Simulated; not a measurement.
# Mn2Co4S8, a composed functional: a self-consistent calculation at fixed positions

Program: an electronic-structure code (development build), plane waves with its own PAW datasets. The cell is a known structure type with other elements put in, at an estimated volume. It was generated, and needn't be a real material.

## Input

Lengths are in Å, energies in eV and positions fractional. Keys for the starting density, mixing and convergence are left out.

```yaml
crystal:
  lattice:
    - [0.0, 4.99931055, 4.99931055]
    - [4.99931055, 0.0, 4.99931055]
    - [4.99931055, 4.99931055, 0.0]
  atoms:
    - { symbol: Mn, position: [0.125, 0.125, 0.125] }
    - { symbol: Mn, position: [0.875, 0.875, 0.875] }
    - { symbol: Co, position: [0.5, 0.5, 0.5] }
    - { symbol: Co, position: [0.0, 0.5, 0.5] }
    - { symbol: Co, position: [0.5, 0.5, 0.0] }
    - { symbol: Co, position: [0.5, 0.0, 0.5] }
    - { symbol: S, position: [0.25958, 0.25958, 0.25958] }
    - { symbol: S, position: [0.27874, 0.74042, 0.74042] }
    - { symbol: S, position: [0.25958, 0.25958, 0.72126] }
    - { symbol: S, position: [0.74042, 0.27874, 0.74042] }
    - { symbol: S, position: [0.72126, 0.25958, 0.25958] }
    - { symbol: S, position: [0.74042, 0.74042, 0.74042] }
    - { symbol: S, position: [0.25958, 0.72126, 0.25958] }
    - { symbol: S, position: [0.74042, 0.74042, 0.27874] }
kpoints:
  mp_grid: { grid: [3, 3, 3], shift: [0.0, 0.0, 0.0] }
magnetization:
  spin_polarized: false
scf:
  occupations: { method: fermi_dirac }
  lower_state_search: "off"
hamiltonian:
  pseudopotentials: { kind: paw }
  xc:
    exchange: { pbe: { weight: 1.0, kappa: 1.15, mu: 0.1683 } }
    correlation: { pbe: { weight: 1.0, beta: 0.0819 } }
basis:
  ecutwfc: 420
```

## Result

- Free energy: -35316.3798 eV per cell, -2522.5986 eV per atom (its zero depends on the PAW datasets)
- Energy extrapolated to zero smearing: -35316.1003 eV per cell
- Valence electrons: 146
- k-points at the start of the run: 4
- Spin: not polarised

Electrons near each atom are the smooth valence density's integral over a sphere (radii in Å: Mn 1.40, Co 1.39, S 1.32). The spheres may overlap, only waves up to 11 Å⁻¹ are summed, and the values aren't ionic charges.

| Atom | Electrons |
|---|---|
| Mn 1 | 14.46 |
| Mn 2 | 14.46 |
| Co 3 | 16.66 |
| Co 4 | 16.66 |
| Co 5 | 16.66 |
| Co 6 | 16.66 |
| S 7 | 5.28 |
| S 8 | 5.28 |
| S 9 | 5.28 |
| S 10 | 5.28 |
| S 11 | 5.28 |
| S 12 | 5.28 |
| S 13 | 5.28 |
| S 14 | 5.28 |

Long-wave Fourier components of the smooth valence density, as its integral over the cell times exp(-iG·r), in electrons:

| h k l | d, Å | Re | Im |
|---|---|---|---|
| 0 0 1 | 5.773 | -15.5 | 0.00 |
| 0 1 0 | 5.773 | -15.5 | 0.00 |
| 1 0 0 | 5.773 | -15.5 | 0.00 |
| 1 1 1 | 5.773 | 15.5 | 0.00 |
| 0 1 -1 | 3.535 | 22.9 | 0.00 |
| 1 0 -1 | 3.535 | 22.9 | 0.00 |
| 1 1 2 | 3.535 | -22.9 | 0.00 |
| 1 2 1 | 3.535 | -22.9 | 0.00 |
| 1 -1 0 | 3.535 | 22.9 | 0.00 |
| 2 1 1 | 3.535 | -22.9 | 0.00 |
| 0 1 2 | 3.015 | -39.2 | 0.00 |
| 0 2 1 | 3.015 | -39.2 | 0.00 |
| 1 0 2 | 3.015 | -39.2 | 0.00 |
| 1 1 -1 | 3.015 | 39.2 | 0.00 |

This state isn't known to be the ground state.
